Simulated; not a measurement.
# NaBr6YRb2, a composed functional: a self-consistent calculation at fixed positions

Program: an electronic-structure code (development build), plane waves with its own PAW datasets. The cell is a known structure type with other elements put in, at an estimated volume. It was generated, and needn't be a real material.

## Input

Lengths are in Å, energies in eV and positions fractional. Keys for the starting density, mixing and convergence are left out.

```yaml
crystal:
  lattice:
    - [0.0, 5.664353, 5.664353]
    - [5.664353, 0.0, 5.664353]
    - [5.664353, 5.664353, 0.0]
  atoms:
    - { symbol: Na, position: [0.5, 0.5, 0.5] }
    - { symbol: Br, position: [0.7554, 0.2446, 0.2446] }
    - { symbol: Br, position: [0.2446, 0.7554, 0.2446] }
    - { symbol: Br, position: [0.2446, 0.7554, 0.7554] }
    - { symbol: Br, position: [0.7554, 0.2446, 0.7554] }
    - { symbol: Br, position: [0.2446, 0.2446, 0.7554] }
    - { symbol: Br, position: [0.7554, 0.7554, 0.2446] }
    - { symbol: "Y", position: [0.0, 0.0, 0.0] }
    - { symbol: Rb, position: [0.25, 0.25, 0.25] }
    - { symbol: Rb, position: [0.75, 0.75, 0.75] }
kpoints:
  mp_grid: { grid: [3, 3, 3], shift: [0.0, 0.0, 0.0] }
magnetization:
  spin_polarized: false
scf:
  occupations: { method: fermi_dirac, width: 0.0452 }
  lower_state_search: "off"
hamiltonian:
  pseudopotentials: { kind: paw }
  xc: { exchange: r2scan, correlation: pbesol }
total_charge: 1
basis:
  ecutwfc: 500
```

## Result

- Free energy: -28742.9755 eV per cell, -2874.2976 eV per atom (its zero depends on the PAW datasets)
- Energy extrapolated to zero smearing: -28742.9443 eV per cell
- Valence electrons: 79
- k-points at the start of the run: 4
- Spin: not polarised

Electrons near each atom are the smooth valence density's integral over a sphere (radii in Å: Na 1.40, Br 1.40, Y 1.40, Rb 1.40). The spheres may overlap, only waves up to 11 Å⁻¹ are summed, and the values aren't ionic charges.

| Atom | Electrons |
|---|---|
| Na 1 | 8.23 |
| Br 2 | 6.08 |
| Br 3 | 6.08 |
| Br 4 | 6.08 |
| Br 5 | 6.08 |
| Br 6 | 6.08 |
| Br 7 | 6.08 |
| Y 8 | 8.72 |
| Rb 9 | 7.42 |
| Rb 10 | 7.42 |

Long-wave Fourier components of the smooth valence density, as its integral over the cell times exp(-iG·r), in electrons:

| h k l | d, Å | Re | Im |
|---|---|---|---|
| 0 1 0 | 6.541 | 1.91 | 0.00 |
| 1 0 0 | 6.541 | 1.91 | 0.00 |
| 1 1 1 | 6.541 | 1.91 | 0.00 |
| 0 0 1 | 6.541 | 1.91 | 0.00 |
| 0 1 1 | 5.664 | 13.7 | 0.00 |
| 1 0 1 | 5.664 | 13.7 | 0.00 |
| 1 1 0 | 5.664 | 13.7 | 0.00 |
| 0 1 -1 | 4.005 | 16.5 | 0.00 |
| 1 0 -1 | 4.005 | 16.5 | 0.00 |
| 1 1 2 | 4.005 | 16.5 | 0.00 |
| 1 2 1 | 4.005 | 16.5 | 0.00 |
| 1 -1 0 | 4.005 | 16.5 | 0.00 |
| 2 1 1 | 4.005 | 16.5 | 0.00 |
| 1 2 2 | 3.416 | -1.32 | 0.00 |

This state isn't known to be the ground state.
